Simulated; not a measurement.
# Se6Yb2Ce2, PBE: a self-consistent calculation at fixed positions

Program: an electronic-structure code (development build), plane waves with its own PAW datasets. The cell is a known structure type with other elements put in, at an estimated volume. It was generated, and needn't be a real material.

## Input

Lengths are in Å, energies in eV and positions fractional. Keys for the starting density, mixing and convergence are left out.

```yaml
crystal:
  lattice:
    - [3.96222596, 0.0, 0.0]
    - [1.98111249, -6.45947215, 0.0]
    - [0.0, 0.0, -9.76223493]
  atoms:
    - { symbol: Se, position: [0.088, 0.824, 0.75] }
    - { symbol: Se, position: [0.912, 0.176, 0.25] }
    - { symbol: Yb, position: [0.0, 0.0, 0.0] }
    - { symbol: Yb, position: [0.0, 0.0, 0.5] }
    - { symbol: Se, position: [0.35551, 0.28898, 0.9366] }
    - { symbol: Se, position: [0.64449, 0.71102, 0.4366] }
    - { symbol: Se, position: [0.64449, 0.71102, 0.0634] }
    - { symbol: Se, position: [0.35551, 0.28898, 0.5634] }
    - { symbol: Ce, position: [0.74853, 0.50294, 0.75] }
    - { symbol: Ce, position: [0.25147, 0.49706, 0.25] }
kpoints:
  mp_grid: { grid: [5, 3, 2], shift: [0.5, 0.0, 0.5] }
magnetization:
  spin_polarized: true
scf:
  occupations: { method: fermi_dirac }
hamiltonian:
  pseudopotentials: { kind: paw }
  xc: pbe
basis:
  ecutwfc: 420
```

## Result

- Free energy: -73573.2415 eV per cell, -7357.3242 eV per atom (its zero depends on the PAW datasets)
- Energy extrapolated to zero smearing: -73572.9636 eV per cell
- Valence electrons: 168
- k-points at the start of the run: 8
- Spin: collinear
- Total spin moment of the cell: about 0.2 μB

Electrons near each atom are the smooth valence density's integral over a sphere (radii in Å: Se 1.40, Yb 1.40, Ce 1.40). The spheres may overlap, only waves up to 11 Å⁻¹ are summed, and the values aren't ionic charges. The spin moments are the program's own, from other spheres that don't overlap.

| Atom | Electrons | Spin moment, μB |
|---|---|---|
| Se 1 | 15.23 | -0.03 |
| Se 2 | 15.23 | -0.03 |
| Yb 3 | 22.13 | -0.30 |
| Yb 4 | 22.13 | -0.30 |
| Se 5 | 15.13 | -0.03 |
| Se 6 | 15.13 | -0.03 |
| Se 7 | 15.13 | -0.03 |
| Se 8 | 15.13 | -0.03 |
| Ce 9 | 9.26 | 0.45 |
| Ce 10 | 9.26 | 0.45 |

Long-wave Fourier components of the smooth valence density, as its integral over the cell times exp(-iG·r), in electrons:

| h k l | d, Å | Re | Im |
|---|---|---|---|
| 0 1 0 | 6.460 | 23.4 | 0.00 |
| 0 1 1 | 5.387 | -4.33 | 0.00 |
| 0 1 -1 | 5.387 | 4.33 | 0.00 |
| 0 0 2 | 4.881 | 35.4 | 0.00 |
| 0 1 2 | 3.894 | 30.4 | 0.00 |
| 0 1 -2 | 3.894 | 30.4 | 0.00 |
| 1 0 0 | 3.788 | 27.2 | 0.00 |
| 1 1 0 | 3.788 | 27.2 | 0.00 |
| 1 0 1 | 3.531 | 15.9 | 0.00 |
| 1 0 -1 | 3.531 | -15.9 | 0.00 |
| 1 1 1 | 3.531 | -15.9 | 0.00 |
| 1 1 -1 | 3.531 | 15.9 | 0.00 |
| 0 2 0 | 3.230 | -9.68 | 0.00 |
| 0 2 1 | 3.066 | -25.5 | 0.00 |

This state isn't known to be the ground state. An open f shell has many self-consistent states, and a run often ends in a higher one.
